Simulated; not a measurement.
# Na4Mg2Pb2, PBE: a self-consistent calculation at fixed positions

Program: an electronic-structure code (development build), plane waves with its own PAW datasets. The cell is a crystal's, with a point defect. It was generated, and needn't be a real material.

## Input

Lengths are in Å, energies in eV and positions fractional. Keys for the starting density, mixing and convergence are left out.

```yaml
crystal:
  lattice:
    - [5.032341, 0.046154, 0.030321]
    - [-2.4762, 4.343461, -0.019063]
    - [0.06035, -0.008969, 10.05571]
  atoms:
    - { symbol: Na, position: [0.318623, 0.598818, 0.557975] }
    - { symbol: Mg, position: [0.589556, 0.316013, 0.068351] }
    - { symbol: Na, position: [0.332323, 0.713869, 0.919017] }
    - { symbol: Na, position: [0.661258, 0.356982, 0.412651] }
    - { symbol: Na, position: [0.920158, 0.922983, 0.276235] }
    - { symbol: Mg, position: [0.022571, 0.014675, 0.758217] }
    - { symbol: Pb, position: [0.352238, 0.672375, 0.286958] }
    - { symbol: Pb, position: [0.690053, 0.345808, 0.710719] }
kpoints:
  mp_grid: { grid: [4, 4, 2], shift: [0.5, 0.5, 0.5] }
magnetization:
  spin_polarized: false
scf:
  occupations: { method: fermi_dirac }
  lower_state_search: "off"
hamiltonian:
  pseudopotentials: { kind: paw }
  xc: pbe
basis:
  ecutwfc: 420
```

## Result

- Free energy: -33605.1496 eV per cell, -4200.6437 eV per atom (its zero depends on the PAW datasets)
- Energy extrapolated to zero smearing: -33605.1084 eV per cell
- Valence electrons: 84
- k-points at the start of the run: 16
- Spin: not polarised

Electrons near each atom are the smooth valence density's integral over a sphere (radii in Å: Na 1.40, Mg 1.40, Pb 1.40). The spheres may overlap, only waves up to 11 Å⁻¹ are summed, and the values aren't ionic charges.

| Atom | Electrons |
|---|---|
| Na 1 | 8.38 |
| Mg 2 | 8.68 |
| Na 3 | 8.27 |
| Na 4 | 8.38 |
| Na 5 | 8.50 |
| Mg 6 | 8.85 |
| Pb 7 | 12.17 |
| Pb 8 | 12.15 |

Long-wave Fourier components of the smooth valence density, as its integral over the cell times exp(-iG·r), in electrons:

| h k l | d, Å | Re | Im |
|---|---|---|---|
| 0 0 1 | 10.055 | -6.39 | -0.26 |
| 0 0 2 | 5.028 | -16.5 | 5.07 |
| 1 0 0 | 4.394 | -13.0 | 1.15 |
| 0 1 0 | 4.366 | -11.6 | 1.76 |
| 1 -1 0 | 4.325 | -5.00 | -2.14 |
| 1 0 1 | 4.041 | -2.72 | 3.74 |
| 1 0 -1 | 4.013 | -0.36 | -7.51 |
| 0 1 -1 | 4.008 | -2.26 | -1.37 |
| 0 1 1 | 4.002 | 16.0 | 1.30 |
| 1 -1 1 | 3.990 | 3.94 | -5.61 |
| 1 -1 -1 | 3.957 | -5.74 | -1.72 |
| 0 0 3 | 3.352 | 12.9 | -1.93 |
| 1 0 2 | 3.325 | -11.2 | -3.22 |
| 0 1 -2 | 3.300 | -3.60 | -7.17 |

This state isn't known to be the ground state.
